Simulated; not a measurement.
# K2P2Mn2, PBE: a self-consistent calculation at fixed positions

Program: an electronic-structure code (development build), plane waves with its own PAW datasets. The cell is strained, with displaced atoms. It was generated, and needn't be a real material.

## Input

Lengths are in Å, energies in eV and positions fractional. Keys for the starting density, mixing and convergence are left out.

```yaml
crystal:
  lattice:
    - [4.151166, -0.039891, 0.053694]
    - [-0.039891, 4.039201, 0.091592]
    - [0.096573, 0.164737, 7.785839]
  atoms:
    - { symbol: K, position: [0.013067, 0.514716, 0.6437] }
    - { symbol: K, position: [0.518064, 0.01336, 0.352096] }
    - { symbol: P, position: [0.016655, 0.504046, 0.172967] }
    - { symbol: P, position: [0.505293, 0.997583, 0.824491] }
    - { symbol: Mn, position: [0.996413, 0.9813, 0.002205] }
    - { symbol: Mn, position: [0.505251, 0.478132, 0.999688] }
kpoints:
  mp_grid: { grid: [4, 5, 3], shift: [0.0, 0.0, 0.0] }
magnetization:
  spin_polarized: false
scf:
  occupations: { method: fermi_dirac }
  lower_state_search: "off"
hamiltonian:
  pseudopotentials: { kind: paw }
  xc: pbe
basis:
  ecutwfc: 420
```

## Result

- Free energy: -12385.5248 eV per cell, -2064.2541 eV per atom (its zero depends on the PAW datasets)
- Energy extrapolated to zero smearing: -12385.3854 eV per cell
- Valence electrons: 58
- k-points at the start of the run: 31
- Spin: not polarised

Electrons near each atom are the smooth valence density's integral over a sphere (radii in Å: K 1.40, P 1.39, Mn 1.40). The spheres may overlap, only waves up to 11 Å⁻¹ are summed, and the values aren't ionic charges.

| Atom | Electrons |
|---|---|
| K 1 | 7.89 |
| K 2 | 7.90 |
| P 3 | 4.63 |
| P 4 | 4.57 |
| Mn 5 | 14.49 |
| Mn 6 | 14.47 |

Long-wave Fourier components of the smooth valence density, as its integral over the cell times exp(-iG·r), in electrons:

| h k l | d, Å | Re | Im |
|---|---|---|---|
| 0 0 1 | 7.778 | 22.6 | -0.26 |
| 1 0 0 | 4.149 | 0.01 | 0.67 |
| 0 1 0 | 4.036 | 0.04 | -0.07 |
| 0 0 2 | 3.889 | 17.1 | -0.43 |
| 1 0 1 | 3.701 | 0.51 | 4.96 |
| 0 1 1 | 3.649 | -0.67 | -5.10 |
| 1 0 -1 | 3.622 | -0.70 | -4.07 |
| 0 1 -1 | 3.519 | 0.87 | 4.71 |
| 1 -1 0 | 2.923 | 6.95 | -2.40 |
| 1 0 2 | 2.875 | -0.80 | -11.6 |
| 0 1 2 | 2.864 | 0.62 | 11.2 |
| 1 1 0 | 2.864 | 7.24 | 4.53 |
| 1 0 -2 | 2.801 | 1.33 | 12.3 |
| 1 -1 -1 | 2.748 | 23.7 | -2.53 |

This state isn't known to be the ground state.
